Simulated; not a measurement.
# S2N2H2, PBE0: a self-consistent calculation at fixed positions

Program: an electronic-structure code (development build), plane waves with its own PAW datasets. The system is an isolated atom, molecule or cluster in a periodic box.

## Input

Lengths are in Å, energies in eV and positions fractional. Keys for the starting density, mixing and convergence are left out.

```yaml
crystal:
  lattice:
    - [11.304108, 0.0, 0.0]
    - [0.0, 12.137844, 0.0]
    - [0.0, 0.0, 13.596809]
  atoms:
    - { symbol: S, position: [0.489055198, 0.414199071, 0.363229618], spin: 0.25 }
    - { symbol: S, position: [0.527750795, 0.582714208, 0.376443323], spin: 0.25 }
    - { symbol: "N", position: [0.495852824, 0.596668541, 0.502064492], spin: 0.25 }
    - { symbol: "N", position: [0.561984428, 0.551070754, 0.562408149], spin: 0.25 }
    - { symbol: H, position: [0.438015572, 0.403331459, 0.453345749] }
    - { symbol: H, position: [0.541968957, 0.559545243, 0.636770382] }
kpoints:
  mp_grid: { grid: [1, 1, 1], shift: [0, 0, 0] }
magnetization:
  spin_polarized: true
scf:
  occupations: { method: fermi_dirac }
hamiltonian:
  pseudopotentials: { kind: paw }
  xc: pbe0
basis:
  ecutwfc: 420
total_charge: 1
```

## Result

- Free energy: -2595.7168 eV per cell, -432.6195 eV per atom (its zero depends on the PAW datasets)
- Energy extrapolated to zero smearing: -2595.7168 eV per cell
- Valence electrons: 23
- k-points at the start of the run: 1
- Spin: collinear
- Total spin moment of the cell: about 1.0 μB

Electrons near each atom are the smooth valence density's integral over a sphere (radii in Å: S 1.32, N 1.02, H 0.66). The spheres may overlap, only waves up to 11 Å⁻¹ are summed, and the values aren't ionic charges. The spin moments are the program's own, from other spheres that don't overlap.

| Atom | Electrons | Spin moment, μB |
|---|---|---|
| S 1 | 5.36 | 0.06 |
| S 2 | 5.41 | 0.19 |
| N 3 | 5.35 | 0.04 |
| N 4 | 5.43 | 0.02 |
| H 5 | 0.72 | 0.00 |
| H 6 | 0.89 | 0.00 |

Long-wave Fourier components of the smooth valence density, as its integral over the cell times exp(-iG·r), in electrons:

| h k l | d, Å | Re | Im |
|---|---|---|---|
| 0 0 1 | 13.597 | -18.2 | -5.74 |
| 0 1 0 | 12.138 | -19.4 | 3.94 |
| 1 0 0 | 11.304 | -21.4 | 2.15 |
| 0 1 1 | 9.055 | 14.2 | 0.61 |
| 0 1 -1 | 9.055 | 16.6 | -8.39 |
| 1 0 1 | 8.692 | 16.3 | 3.61 |
| 1 0 -1 | 8.692 | 17.5 | -7.23 |
| 1 1 0 | 8.272 | 16.7 | -5.70 |
| 1 -1 0 | 8.272 | 19.3 | 1.70 |
| 1 1 1 | 7.067 | -11.6 | 1.31 |
| 1 1 -1 | 7.067 | -15.0 | 9.41 |
| 1 -1 1 | 7.067 | -15.8 | -6.43 |
| 1 -1 -1 | 7.067 | -14.7 | 2.49 |
| 0 0 2 | 6.798 | 7.85 | 6.03 |

This state isn't known to be the ground state.
